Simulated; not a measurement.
# Ta6Pb2, r2SCAN0: a self-consistent calculation at fixed positions

Program: an electronic-structure code (development build), plane waves with its own PAW datasets. The cell is a known structure type with other elements put in, at an estimated volume. It was generated, and needn't be a real material.

## Input

Lengths are in Å, energies in eV and positions fractional. Keys for the starting density, mixing and convergence are left out.

```yaml
crystal:
  lattice:
    - [5.239809, 0.0, 0.0]
    - [0.0, 5.239809, 0.0]
    - [0.0, 0.0, 5.239809]
  atoms:
    - { symbol: Ta, position: [0.25, 0.0, 0.5] }
    - { symbol: Ta, position: [0.5, 0.75, 0.0] }
    - { symbol: Ta, position: [0.75, 0.0, 0.5] }
    - { symbol: Ta, position: [0.5, 0.25, 0.0] }
    - { symbol: Ta, position: [0.0, 0.5, 0.75] }
    - { symbol: Ta, position: [0.0, 0.5, 0.25] }
    - { symbol: Pb, position: [0.0, 0.0, 0.0] }
    - { symbol: Pb, position: [0.5, 0.5, 0.5] }
kpoints:
  mp_grid: { grid: [2, 2, 2], shift: [0, 0, 0] }
magnetization:
  spin_polarized: false
scf:
  occupations: { method: fermi_dirac, width: 0.0489 }
hamiltonian:
  pseudopotentials: { kind: paw }
  xc: r2scan0
basis:
  ecutwfc: 500
```

## Result

The hybrid ran on the mesh above. Its free energy and density were then corrected to a 4×4×4 mesh, by adding the change that an r2SCAN run showed between the two meshes.

- Free energy: -83475.0748 eV per cell, -10434.3843 eV per atom (its zero depends on the PAW datasets)
- Valence electrons: 106
- k-points at the start of the run: 4
- Spin: not polarised

Electrons near each atom are the smooth valence density's integral over a sphere (radii in Å: Ta 1.40, Pb 1.40). The spheres may overlap, only waves up to 11 Å⁻¹ are summed, and the values aren't ionic charges.

| Atom | Electrons |
|---|---|
| Ta 1 | 11.35 |
| Ta 2 | 11.35 |
| Ta 3 | 11.35 |
| Ta 4 | 11.35 |
| Ta 5 | 11.35 |
| Ta 6 | 11.35 |
| Pb 7 | 12.54 |
| Pb 8 | 12.54 |

Long-wave Fourier components of the smooth valence density, as its integral over the cell times exp(-iG·r), in electrons:

| h k l | d, Å | Re | Im |
|---|---|---|---|
| 0 1 1 | 3.705 | 1.79 | 0.00 |
| 0 1 -1 | 3.705 | 1.79 | 0.00 |
| 1 0 1 | 3.705 | 1.79 | 0.00 |
| 1 0 -1 | 3.705 | 1.79 | 0.00 |
| 1 1 0 | 3.705 | 1.79 | 0.00 |
| 1 -1 0 | 3.705 | 1.79 | 0.00 |
| 0 0 2 | 2.620 | 23.9 | 0.00 |
| 0 2 0 | 2.620 | 23.9 | 0.00 |
| 2 0 0 | 2.620 | 23.9 | 0.00 |
| 0 1 2 | 2.343 | 18.1 | 0.00 |
| 0 1 -2 | 2.343 | 18.1 | 0.00 |
| 0 2 1 | 2.343 | -18.1 | 0.00 |
| 0 2 -1 | 2.343 | -18.1 | 0.00 |
| 1 0 2 | 2.343 | -18.1 | 0.00 |

This state isn't known to be the ground state.
